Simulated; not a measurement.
# O4La4S2, PBE: a self-consistent calculation at fixed positions

Program: an electronic-structure code (development build), plane waves with its own PAW datasets. The cell is strained, with displaced atoms. It was generated, and needn't be a real material.

## Input

Lengths are in Å, energies in eV and positions fractional. Keys for the starting density, mixing and convergence are left out.

```yaml
crystal:
  lattice:
    - [6.053582, 3.602411, 0.297005]
    - [-1.960305, 3.502721, 0.079153]
    - [4.193616, 0.314254, 7.193589]
  atoms:
    - { symbol: O, position: [0.988637, 0.3198, 0.651608] }
    - { symbol: O, position: [0.541974, 0.810235, 0.622855] }
    - { symbol: O, position: [0.483386, 0.148511, 0.361951] }
    - { symbol: O, position: [0.960667, 0.714253, 0.375074] }
    - { symbol: La, position: [0.194244, 0.138441, 0.28607] }
    - { symbol: La, position: [0.681727, 0.645685, 0.276573] }
    - { symbol: La, position: [0.328491, 0.37546, 0.705176] }
    - { symbol: La, position: [0.821908, 0.875394, 0.709643] }
    - { symbol: S, position: [0.00637, 0.008157, 0.002334] }
    - { symbol: S, position: [0.502957, 0.486779, 0.001242] }
kpoints:
  mp_grid: { grid: [3, 5, 3], shift: [0.5, 0.0, 0.0] }
magnetization:
  spin_polarized: false
scf:
  occupations: { method: gaussian, width: 0.0122 }
  lower_state_search: "off"
hamiltonian:
  pseudopotentials: { kind: paw }
  xc: pbe
basis:
  ecutwfc: 420
```

## Result

- Free energy: -29094.6761 eV per cell, -2909.4676 eV per atom (its zero depends on the PAW datasets)
- Energy extrapolated to zero smearing: -29094.6761 eV per cell
- Valence electrons: 80
- k-points at the start of the run: 23
- Spin: not polarised

Electrons near each atom are the smooth valence density's integral over a sphere (radii in Å: O 0.95, La 1.40, S 1.32). The spheres may overlap, only waves up to 11 Å⁻¹ are summed, and the values aren't ionic charges.

| Atom | Electrons |
|---|---|
| O 1 | 5.70 |
| O 2 | 5.68 |
| O 3 | 5.72 |
| O 4 | 5.66 |
| La 5 | 8.22 |
| La 6 | 8.30 |
| La 7 | 8.21 |
| La 8 | 8.39 |
| S 9 | 5.35 |
| S 10 | 5.37 |

Long-wave Fourier components of the smooth valence density, as the integral over the cell of the density times exp(-iG·r), in electrons:

| h k l | d, Å | Re | Im |
|---|---|---|---|
| 0 0 1 | 7.062 | -12.7 | -0.14 |
| 1 0 1 | 6.508 | -0.74 | 0.14 |
| 1 0 0 | 6.091 | -0.80 | 2.59 |
| 1 0 2 | 4.070 | 1.08 | -0.08 |
| 0 1 0 | 3.896 | 1.90 | 0.72 |
| 0 1 -1 | 3.821 | -2.45 | 0.30 |
| 1 0 -1 | 3.769 | 1.45 | -2.74 |
| 0 0 2 | 3.531 | -13.8 | -1.28 |
| 1 1 0 | 3.520 | -11.8 | 0.15 |
| 2 0 1 | 3.512 | -14.0 | -0.73 |
| 1 -1 1 | 3.447 | -14.0 | -1.12 |
| 2 0 2 | 3.254 | 16.0 | -0.97 |
| 1 1 1 | 3.248 | 10.4 | 1.39 |
| 0 1 1 | 3.111 | -0.39 | -3.42 |

This state isn't known to be the ground state.
